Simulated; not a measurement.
# O4W, a composed functional: a self-consistent calculation at fixed positions

Program: an electronic-structure code (development build), plane waves with its own PAW datasets. The system is an isolated atom, molecule or cluster in a periodic box.

## Input

Lengths are in Å, energies in eV and positions fractional. Keys for the starting density, mixing and convergence are left out.

```yaml
crystal:
  lattice:
    - [13.487095, 0.0, 0.0]
    - [0.0, 11.833771, 0.0]
    - [0.0, 0.0, 11.965176]
  atoms:
    - { symbol: O, position: [0.463569056, 0.531365618, 0.594918757] }
    - { symbol: W, position: [0.495924409, 0.562478051, 0.43711294] }
    - { symbol: O, position: [0.481684439, 0.40957935, 0.405525168] }
    - { symbol: O, position: [0.359370804, 0.59042065, 0.405081243] }
    - { symbol: O, position: [0.640629196, 0.536993087, 0.474026537] }
kpoints:
  mp_grid: { grid: [1, 1, 1], shift: [0.0, 0.0, 0.0] }
magnetization:
  spin_polarized: false
scf:
  occupations: { method: fermi_dirac }
  lower_state_search: "off"
hamiltonian:
  pseudopotentials: { kind: paw }
  xc: { exchange: { rpw86: 0.12, pbe: 0.88 }, correlation: pbe }
basis:
  ecutwfc: 420
```

## Result

- Free energy: -12656.9714 eV per cell, -2531.3943 eV per atom (its zero depends on the PAW datasets)
- Energy extrapolated to zero smearing: -12656.7892 eV per cell
- Valence electrons: 38
- k-points at the start of the run: 1
- Spin: not polarised

Electrons near each atom are the smooth valence density's integral over a sphere (radii in Å: O 0.95, W 1.40). The spheres may overlap, only waves up to 11 Å⁻¹ are summed, and the values aren't ionic charges.

| Atom | Electrons |
|---|---|
| O 1 | 5.35 |
| W 2 | 12.75 |
| O 3 | 5.45 |
| O 4 | 5.45 |
| O 5 | 5.36 |

Long-wave Fourier components of the smooth valence density, as its integral over the cell times exp(-iG·r), in electrons:

| h k l | d, Å | Re | Im |
|---|---|---|---|
| 1 0 0 | 13.487 | -32.3 | -2.44 |
| 0 0 1 | 11.965 | -32.7 | -9.18 |
| 0 1 0 | 11.834 | -33.7 | 7.33 |
| 1 0 1 | 8.951 | 26.1 | 8.63 |
| 1 0 -1 | 8.951 | 29.4 | -6.14 |
| 1 1 0 | 8.895 | 30.2 | -3.81 |
| 1 -1 0 | 8.895 | 27.2 | 7.00 |
| 0 1 1 | 8.414 | 30.4 | 1.02 |
| 0 1 -1 | 8.414 | 27.8 | -14.1 |
| 1 1 1 | 7.139 | -25.1 | -2.69 |
| 1 1 -1 | 7.139 | -26.3 | 11.2 |
| 1 -1 1 | 7.139 | -22.0 | -10.6 |
| 1 -1 -1 | 7.139 | -25.3 | -0.36 |
| 2 0 0 | 6.744 | 19.8 | 4.52 |

This state isn't known to be the ground state.
